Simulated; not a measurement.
# Ta2S4Sn2, r2SCAN: a self-consistent calculation at fixed positions

Program: an electronic-structure code (development build), plane waves with its own PAW datasets. The cell is strained, with displaced atoms. It was generated, and needn't be a real material.

## Input

Lengths are in Å, energies in eV and positions fractional. Keys for the starting density, mixing and convergence are left out.

```yaml
crystal:
  lattice:
    - [1.669977, 2.81355, -0.016561]
    - [-1.656799, 2.805941, 0.022282]
    - [-0.20486, 0.017423, 16.847669]
  atoms:
    - { symbol: Ta, position: [0.334888, 0.341577, 0.242757] }
    - { symbol: Ta, position: [0.702693, 0.656318, 0.750561] }
    - { symbol: S, position: [0.003896, 0.976957, 0.163294] }
    - { symbol: S, position: [0.954146, 0.946848, 0.65481] }
    - { symbol: S, position: [0.003179, 0.97744, 0.335468] }
    - { symbol: S, position: [0.023897, 0.000873, 0.843496] }
    - { symbol: Sn, position: [0.982423, 0.972876, 0.001899] }
    - { symbol: Sn, position: [0.998227, 0.938829, 0.505878] }
kpoints:
  mp_grid: { grid: [6, 6, 1], shift: [0.0, 0.5, 0.0] }
magnetization:
  spin_polarized: false
scf:
  occupations: { method: cold, width: 0.0488 }
  lower_state_search: "off"
hamiltonian:
  pseudopotentials: { kind: paw }
  xc: r2scan
basis:
  ecutwfc: 500
```

## Result

- Free energy: -35595.1707 eV per cell, -4449.3963 eV per atom (its zero depends on the PAW datasets)
- Energy extrapolated to zero smearing: -35595.1705 eV per cell
- Valence electrons: 78
- k-points at the start of the run: 18
- Spin: not polarised

Electrons near each atom are the smooth valence density's integral over a sphere (radii in Å: Ta 1.40, S 1.32, Sn 1.40). The spheres may overlap, only waves up to 11 Å⁻¹ are summed, and the values aren't ionic charges.

| Atom | Electrons |
|---|---|
| Ta 1 | 11.70 |
| Ta 2 | 11.46 |
| S 3 | 5.87 |
| S 4 | 5.69 |
| S 5 | 5.58 |
| S 6 | 5.61 |
| Sn 7 | 12.14 |
| Sn 8 | 12.16 |

Long-wave Fourier components of the smooth valence density, as the integral over the cell of the density times exp(-iG·r), in electrons:

| h k l | d, Å | Re | Im |
|---|---|---|---|
| 0 0 1 | 16.844 | 0.62 | 0.02 |
| 0 0 2 | 8.422 | -6.99 | -2.29 |
| 0 0 3 | 5.615 | -1.46 | 2.23 |
| 0 0 4 | 4.211 | 28.1 | -0.71 |
| 0 0 5 | 3.369 | 2.03 | 0.76 |
| 1 0 0 | 2.868 | 20.1 | 1.71 |
| 0 1 0 | 2.856 | 17.5 | 5.62 |
| 1 0 -1 | 2.837 | 11.4 | -1.31 |
| 0 1 1 | 2.826 | -9.98 | -2.34 |
| 1 0 1 | 2.818 | -11.6 | 1.21 |
| 1 1 0 | 2.810 | 16.6 | 7.42 |
| 0 0 6 | 2.807 | 12.5 | -3.51 |
| 0 1 -1 | 2.806 | 10.6 | -2.11 |
| 1 1 1 | 2.772 | 9.85 | -2.96 |

This state isn't known to be the ground state.
